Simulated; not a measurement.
# Cr8F6, PBE: a self-consistent calculation at fixed positions

Program: an electronic-structure code (development build), plane waves with its own PAW datasets. The cell is a known structure type with other elements put in, then strained and with its atoms displaced. It was generated, and needn't be a real material.

## Input

Lengths are in Å, energies in eV and positions fractional. Keys for the starting density, mixing and convergence are left out.

```yaml
crystal:
  lattice:
    - [-3.482858, 3.573088, 3.586817]
    - [3.417763, -3.405148, 3.353782]
    - [3.405136, 3.327425, -3.418877]
  atoms:
    - { symbol: Cr, position: [0.153757, 0.173374, 0.14979] }
    - { symbol: Cr, position: [0.823896, 0.495867, 0.963176] }
    - { symbol: Cr, position: [0.527494, 0.969445, 0.326152] }
    - { symbol: Cr, position: [0.048372, 0.876072, 0.498229] }
    - { symbol: Cr, position: [0.324041, 0.478302, 0.940409] }
    - { symbol: Cr, position: [0.668823, 0.617668, 0.625205] }
    - { symbol: Cr, position: [0.003711, 0.349534, 0.500637] }
    - { symbol: Cr, position: [0.526095, 0.984431, 0.815811] }
    - { symbol: F, position: [0.222318, 0.576124, 0.382133] }
    - { symbol: F, position: [0.353433, 0.243221, 0.654945] }
    - { symbol: F, position: [0.719685, 0.86095, 0.110267] }
    - { symbol: F, position: [0.159479, 0.795992, 0.891414] }
    - { symbol: F, position: [0.572508, 0.337545, 0.173495] }
    - { symbol: F, position: [0.91599, 0.135643, 0.756336] }
kpoints:
  mp_grid: { grid: [4, 4, 4], shift: [0.5, 0.0, 0.5] }
magnetization:
  spin_polarized: false
scf:
  occupations: { method: fermi_dirac }
  lower_state_search: "off"
hamiltonian:
  pseudopotentials: { kind: paw }
  xc: pbe
basis:
  ecutwfc: 420
```

## Result

- Free energy: -31850.3177 eV per cell, -2275.0227 eV per atom (its zero depends on the PAW datasets)
- Energy extrapolated to zero smearing: -31849.9599 eV per cell
- Valence electrons: 154
- k-points at the start of the run: 32
- Spin: not polarised

Electrons near each atom are the smooth valence density's integral over a sphere (radii in Å: Cr 1.40, F 0.96). The spheres may overlap, only waves up to 11 Å⁻¹ are summed, and the values aren't ionic charges.

| Atom | Electrons |
|---|---|
| Cr 1 | 13.22 |
| Cr 2 | 13.21 |
| Cr 3 | 13.18 |
| Cr 4 | 13.32 |
| Cr 5 | 13.68 |
| Cr 6 | 13.19 |
| Cr 7 | 13.45 |
| Cr 8 | 13.23 |
| F 9 | 6.70 |
| F 10 | 6.77 |
| F 11 | 6.69 |
| F 12 | 6.66 |
| F 13 | 6.67 |
| F 14 | 6.69 |

Long-wave Fourier components of the smooth valence density, as its integral over the cell times exp(-iG·r), in electrons:

| h k l | d, Å | Re | Im |
|---|---|---|---|
| 1 0 0 | 5.011 | 0.00 | -3.58 |
| 1 0 -1 | 4.907 | -6.21 | 1.73 |
| 1 -1 0 | 4.903 | 3.07 | 4.60 |
| 0 1 0 | 4.819 | -0.62 | -4.86 |
| 0 0 1 | 4.796 | 1.37 | 7.64 |
| 0 1 -1 | 4.775 | -2.04 | 1.95 |
| 1 1 -1 | 3.467 | -4.22 | -0.15 |
| 1 -1 1 | 3.447 | 5.49 | -0.68 |
| 1 -1 -1 | 3.410 | -2.37 | -2.37 |
| 2 0 -1 | 2.896 | -8.00 | 12.3 |
| 2 -1 0 | 2.889 | 15.9 | -7.45 |
| 2 -1 -1 | 2.858 | 14.5 | -7.35 |
| 1 1 0 | 2.838 | -15.6 | -6.08 |
| 1 0 1 | 2.828 | -15.4 | 0.55 |

This state isn't known to be the ground state.
